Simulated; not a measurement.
# Cl6Sc2Cs2, r2SCAN: a self-consistent calculation at fixed positions

Program: an electronic-structure code (development build), plane waves with its own PAW datasets. The cell is strained, with displaced atoms. It was generated, and needn't be a real material.

## Input

Lengths are in Å, energies in eV and positions fractional. Keys for the starting density, mixing and convergence are left out.

```yaml
crystal:
  lattice:
    - [7.542481, 0.128499, -0.017825]
    - [-3.659957, 6.057039, -0.038457]
    - [-0.014661, -0.044986, 5.643716]
  atoms:
    - { symbol: Cl, position: [0.170853, 0.838806, 0.26039] }
    - { symbol: Cl, position: [0.32436, 0.166687, 0.761521] }
    - { symbol: Cl, position: [0.142396, 0.320089, 0.243266] }
    - { symbol: Cl, position: [0.839839, 0.151336, 0.775795] }
    - { symbol: Cl, position: [0.674198, 0.815769, 0.276351] }
    - { symbol: Cl, position: [0.853943, 0.698286, 0.735152] }
    - { symbol: Sc, position: [0.002644, 0.004595, 0.003036] }
    - { symbol: Sc, position: [0.007387, 0.995457, 0.485527] }
    - { symbol: Cs, position: [0.328429, 0.686093, 0.751012] }
    - { symbol: Cs, position: [0.67285, 0.343601, 0.244601] }
kpoints:
  mp_grid: { grid: [3, 3, 3], shift: [0.5, 0.0, 0.0] }
magnetization:
  spin_polarized: false
scf:
  occupations: { method: fermi_dirac, width: 0.0415 }
  lower_state_search: "off"
hamiltonian:
  pseudopotentials: { kind: paw }
  xc: r2scan
basis:
  ecutwfc: 500
```

## Result

- Free energy: -22175.9133 eV per cell, -2217.5913 eV per atom (its zero depends on the PAW datasets)
- Energy extrapolated to zero smearing: -22175.9115 eV per cell
- Valence electrons: 82
- k-points at the start of the run: 14
- Spin: not polarised

Electrons near each atom are the smooth valence density's integral over a sphere (radii in Å: Cl 1.28, Sc 1.40, Cs 1.40). The spheres may overlap, only waves up to 11 Å⁻¹ are summed, and the values aren't ionic charges.

| Atom | Electrons |
|---|---|
| Cl 1 | 6.34 |
| Cl 2 | 6.31 |
| Cl 3 | 6.37 |
| Cl 4 | 6.34 |
| Cl 5 | 6.31 |
| Cl 6 | 6.40 |
| Sc 7 | 10.05 |
| Sc 8 | 10.05 |
| Cs 9 | 6.69 |
| Cs 10 | 6.69 |

Long-wave Fourier components of the smooth valence density, as its integral over the cell times exp(-iG·r), in electrons:

| h k l | d, Å | Re | Im |
|---|---|---|---|
| 1 0 0 | 6.522 | 20.7 | -0.70 |
| 1 -1 0 | 6.320 | 19.3 | -0.84 |
| 0 1 0 | 6.118 | 20.0 | 1.35 |
| 0 0 1 | 5.643 | 0.02 | -0.99 |
| 1 0 -1 | 4.293 | -0.88 | 0.49 |
| 1 0 1 | 4.242 | 1.42 | -1.02 |
| 1 -1 1 | 4.218 | -1.19 | 0.42 |
| 1 -1 -1 | 4.200 | -0.20 | 2.07 |
| 0 1 -1 | 4.181 | 0.86 | -4.40 |
| 0 1 1 | 4.116 | -0.54 | -2.02 |
| 2 -1 0 | 3.769 | 14.6 | 1.83 |
| 1 1 0 | 3.641 | 14.6 | -1.43 |
| 1 -2 0 | 3.536 | 13.8 | -0.20 |
| 2 0 0 | 3.261 | -0.46 | -0.67 |

This state isn't known to be the ground state.
